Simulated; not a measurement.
# Rh4Th2, PBE: a self-consistent calculation at fixed positions

Program: an electronic-structure code (development build), plane waves with its own PAW datasets. The cell is a known structure type with other elements put in, then strained and with its atoms displaced. It was generated, and needn't be a real material.

## Input

Lengths are in Å, energies in eV and positions fractional. Keys for the starting density, mixing and convergence are left out.

```yaml
crystal:
  lattice:
    - [-0.225225, 3.722783, 3.895726]
    - [3.653491, -0.116592, 3.787092]
    - [3.594037, 3.554694, -0.057137]
  atoms:
    - { symbol: Rh, position: [0.604943, 0.643287, 0.623968] }
    - { symbol: Rh, position: [0.113902, 0.583721, 0.657032] }
    - { symbol: Rh, position: [0.632286, 0.610412, 0.130762] }
    - { symbol: Rh, position: [0.63032, 0.110845, 0.62044] }
    - { symbol: Th, position: [0.964221, 0.041367, 0.969427] }
    - { symbol: Th, position: [0.242983, 0.279995, 0.216851] }
kpoints:
  mp_grid: { grid: [4, 4, 4], shift: [0.5, 0.5, 0.5] }
magnetization:
  spin_polarized: false
scf:
  occupations: { method: fermi_dirac }
  lower_state_search: "off"
hamiltonian:
  pseudopotentials: { kind: paw }
  xc: pbe
basis:
  ecutwfc: 420
```

## Result

- Free energy: -52082.6758 eV per cell, -8680.4460 eV per atom (its zero depends on the PAW datasets)
- Energy extrapolated to zero smearing: -52082.6020 eV per cell
- Valence electrons: 92
- k-points at the start of the run: 32
- Spin: not polarised

Electrons near each atom are the smooth valence density's integral over a sphere (radii in Å: Rh 1.40, Th 1.40). The spheres may overlap, only waves up to 11 Å⁻¹ are summed, and the values aren't ionic charges.

| Atom | Electrons |
|---|---|
| Rh 1 | 16.57 |
| Rh 2 | 16.56 |
| Rh 3 | 16.57 |
| Rh 4 | 16.55 |
| Th 5 | 8.81 |
| Th 6 | 8.80 |

Long-wave Fourier components of the smooth valence density, as its integral over the cell times exp(-iG·r), in electrons:

| h k l | d, Å | Re | Im |
|---|---|---|---|
| 1 0 0 | 4.543 | -11.9 | 14.1 |
| 0 1 0 | 4.376 | -14.9 | 8.89 |
| 0 0 1 | 4.273 | -9.63 | 14.8 |
| 1 1 1 | 4.190 | -10.8 | -13.1 |
| 1 1 0 | 3.867 | -4.05 | -0.06 |
| 0 1 1 | 3.726 | -2.81 | -0.50 |
| 1 0 1 | 3.689 | 3.95 | 0.82 |
| 1 0 -1 | 2.742 | 6.37 | -2.43 |
| 1 -1 0 | 2.727 | 5.50 | 6.27 |
| 2 1 1 | 2.684 | 5.85 | -1.74 |
| 0 1 -1 | 2.654 | 4.13 | -1.09 |
| 1 2 1 | 2.627 | 4.89 | 3.19 |
| 1 1 2 | 2.527 | 4.55 | 1.90 |
| 2 1 0 | 2.367 | 10.6 | 16.8 |

This state isn't known to be the ground state.
